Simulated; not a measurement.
# W2C2, PBE: a self-consistent calculation at fixed positions

Program: an electronic-structure code (development build), plane waves with its own PAW datasets. The cell is strained, with displaced atoms. It was generated, and needn't be a real material.

## Input

Lengths are in Å, energies in eV and positions fractional. Keys for the starting density, mixing and convergence are left out.

```yaml
crystal:
  lattice:
    - [1.497152, 2.535486, 0.005362]
    - [-1.439788, 2.502367, 0.02461]
    - [-0.037539, 0.033749, 5.539704]
  atoms:
    - { symbol: W, position: [0.024526, 0.027775, 0.988885] }
    - { symbol: W, position: [0.983116, 0.965338, 0.49176] }
    - { symbol: C, position: [0.716333, 0.660719, 0.235904] }
    - { symbol: C, position: [0.679967, 0.733711, 0.783046] }
kpoints:
  mp_grid: { grid: [7, 7, 3], shift: [0.0, 0.5, 0.5] }
magnetization:
  spin_polarized: false
scf:
  occupations: { method: methfessel_paxton, width: 0.1969 }
  lower_state_search: "off"
hamiltonian:
  pseudopotentials: { kind: paw }
  xc: pbe
basis:
  ecutwfc: 420
```

## Result

- Free energy: -21270.7415 eV per cell, -5317.6854 eV per atom (its zero depends on the PAW datasets)
- Energy extrapolated to zero smearing: -21270.7415 eV per cell
- Valence electrons: 36
- k-points at the start of the run: 74
- Spin: not polarised

Electrons near each atom are the smooth valence density's integral over a sphere (radii in Å: W 1.40, C 1.06). The spheres may overlap, only waves up to 11 Å⁻¹ are summed, and the values aren't ionic charges.

| Atom | Electrons |
|---|---|
| W 1 | 13.42 |
| W 2 | 12.91 |
| C 3 | 4.16 |
| C 4 | 4.28 |

Long-wave Fourier components of the smooth valence density, as its integral over the cell times exp(-iG·r), in electrons:

| h k l | d, Å | Re | Im |
|---|---|---|---|
| 0 0 1 | 5.539 | 1.02 | 0.15 |
| 0 0 2 | 2.769 | 9.06 | 2.18 |
| 1 0 0 | 2.562 | 10.6 | 3.39 |
| 1 1 0 | 2.518 | 7.95 | -2.29 |
| 0 1 0 | 2.512 | 10.2 | 3.72 |
| 1 0 -1 | 2.330 | -0.42 | -0.59 |
| 1 0 1 | 2.321 | 0.03 | -1.13 |
| 1 1 1 | 2.303 | -0.45 | -3.68 |
| 0 1 1 | 2.303 | -0.18 | -0.66 |
| 1 1 -1 | 2.282 | -0.20 | -3.36 |
| 0 1 -1 | 2.272 | 0.07 | -2.27 |
| 1 0 -2 | 1.886 | 7.55 | -2.77 |
| 0 1 2 | 1.877 | 6.92 | -0.86 |
| 1 0 2 | 1.875 | 7.06 | -1.42 |

This state isn't known to be the ground state.
